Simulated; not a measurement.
# B2Rh3La, PBEsol: a self-consistent calculation at fixed positions

Program: an electronic-structure code (development build), plane waves with its own PAW datasets. The cell is a known structure type with other elements put in, at an estimated volume. It was generated, and needn't be a real material.

## Input

Lengths are in Å, energies in eV and positions fractional. Keys for the starting density, mixing and convergence are left out.

```yaml
crystal:
  lattice:
    - [5.637541, 0.0, 0.0]
    - [-2.81877, 4.882255, 0.0]
    - [0.0, 0.0, 3.166531]
  atoms:
    - { symbol: B, position: [0.3333, 0.6667, 0.0] }
    - { symbol: B, position: [0.6666, 0.3333, 0.0] }
    - { symbol: Rh, position: [0.5, 0.0, 0.5] }
    - { symbol: Rh, position: [0.5, 0.5, 0.5] }
    - { symbol: Rh, position: [0.0, 0.5, 0.5] }
    - { symbol: La, position: [0.0, 0.0, 0.0] }
kpoints:
  mp_grid: { grid: [4, 4, 6], shift: [0.0, 0.0, 0.5] }
magnetization:
  spin_polarized: false
scf:
  occupations: { method: fermi_dirac, width: 0.057 }
  lower_state_search: "off"
hamiltonian:
  pseudopotentials: { kind: paw }
  xc: pbesol
basis:
  ecutwfc: 420
```

## Result

- Free energy: -25486.6644 eV per cell, -4247.7774 eV per atom (its zero depends on the PAW datasets)
- Energy extrapolated to zero smearing: -25486.6460 eV per cell
- Valence electrons: 68
- k-points at the start of the run: 21
- Spin: not polarised

Electrons near each atom are the smooth valence density's integral over a sphere (radii in Å: B 1.15, Rh 1.40, La 1.40). The spheres may overlap, only waves up to 11 Å⁻¹ are summed, and the values aren't ionic charges.

| Atom | Electrons |
|---|---|
| B 1 | 2.79 |
| B 2 | 2.79 |
| Rh 3 | 16.43 |
| Rh 4 | 16.43 |
| Rh 5 | 16.43 |
| La 6 | 8.28 |

Long-wave Fourier components of the smooth valence density, as its integral over the cell times exp(-iG·r), in electrons:

| h k l | d, Å | Re | Im |
|---|---|---|---|
| 0 1 0 | 4.882 | -9.11 | 0.00 |
| 1 0 0 | 4.882 | -9.11 | 0.00 |
| 1 -1 0 | 4.882 | -9.11 | 0.00 |
| 0 0 1 | 3.167 | -26.2 | 0.00 |
| 1 1 0 | 2.819 | -4.38 | 0.00 |
| 1 -2 0 | 2.819 | -4.38 | 0.00 |
| 2 -1 0 | 2.819 | -4.38 | 0.00 |
| 0 1 1 | 2.657 | 11.6 | 0.00 |
| 0 1 -1 | 2.657 | 11.6 | 0.00 |
| 1 0 1 | 2.657 | 11.6 | 0.00 |
| 1 0 -1 | 2.657 | 11.6 | 0.00 |
| 1 -1 1 | 2.657 | 11.6 | 0.00 |
| 1 -1 -1 | 2.657 | 11.6 | 0.00 |
| 0 2 0 | 2.441 | 27.7 | 0.00 |

This state isn't known to be the ground state.
